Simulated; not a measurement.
# BeK4As2, r2SCAN: a self-consistent calculation at fixed positions

Program: an electronic-structure code (development build), plane waves with its own PAW datasets. The cell is strained, with displaced atoms. It was generated, and needn't be a real material.

## Input

Lengths are in Å, energies in eV and positions fractional. Keys for the starting density, mixing and convergence are left out.

```yaml
crystal:
  lattice:
    - [2.731364, 4.752219, 0.021571]
    - [-2.749539, 4.762713, 0.018083]
    - [0.011339, -3.136981, 8.321654]
  atoms:
    - { symbol: Be, position: [0.019131, 0.998957, 0.997663] }
    - { symbol: K, position: [0.37903, 0.363048, 0.134827] }
    - { symbol: K, position: [0.600044, 0.687599, 0.870843] }
    - { symbol: As, position: [0.095845, 0.06216, 0.222932] }
    - { symbol: As, position: [0.961331, 0.894894, 0.746585] }
    - { symbol: K, position: [0.177161, 0.236177, 0.640078] }
    - { symbol: K, position: [0.789747, 0.809433, 0.372606] }
kpoints:
  mp_grid: { grid: [4, 4, 2], shift: [0.5, 0.0, 0.5] }
magnetization:
  spin_polarized: false
scf:
  occupations: { method: fermi_dirac }
  lower_state_search: "off"
hamiltonian:
  pseudopotentials: { kind: paw }
  xc: r2scan
basis:
  ecutwfc: 500
```

## Result

- Free energy: -15995.6332 eV per cell, -2285.0905 eV per atom (its zero depends on the PAW datasets)
- Energy extrapolated to zero smearing: -15995.6332 eV per cell
- Valence electrons: 68
- k-points at the start of the run: 16
- Spin: not polarised

Electrons near each atom are the smooth valence density's integral over a sphere (radii in Å: Be 1.31, K 1.40, As 1.40). The spheres may overlap, only waves up to 11 Å⁻¹ are summed, and the values aren't ionic charges.

| Atom | Electrons |
|---|---|
| Be 1 | 2.41 |
| K 2 | 7.87 |
| K 3 | 7.88 |
| As 4 | 14.31 |
| As 5 | 14.21 |
| K 6 | 7.87 |
| K 7 | 7.85 |

Long-wave Fourier components of the smooth valence density, as its integral over the cell times exp(-iG·r), in electrons:

| h k l | d, Å | Re | Im |
|---|---|---|---|
| 0 0 1 | 8.335 | 3.98 | 0.51 |
| 0 1 0 | 4.676 | 19.3 | 3.69 |
| 1 1 -1 | 4.666 | 13.7 | -2.39 |
| 1 0 0 | 4.663 | 18.5 | -4.51 |
| 1 1 0 | 4.459 | 2.91 | -0.18 |
| 0 1 -1 | 4.442 | 7.33 | 1.24 |
| 1 0 -1 | 4.426 | -0.09 | -5.16 |
| 0 0 2 | 4.167 | -25.4 | -4.50 |
| 0 1 1 | 3.791 | -13.9 | -1.49 |
| 1 0 1 | 3.787 | -13.4 | 0.36 |
| 1 1 -2 | 3.771 | -13.5 | 3.37 |
| 1 1 1 | 3.461 | 1.84 | -2.62 |
| 0 1 -2 | 3.442 | 4.17 | -0.91 |
| 1 0 -2 | 3.432 | 1.26 | 9.23 |

This state isn't known to be the ground state.
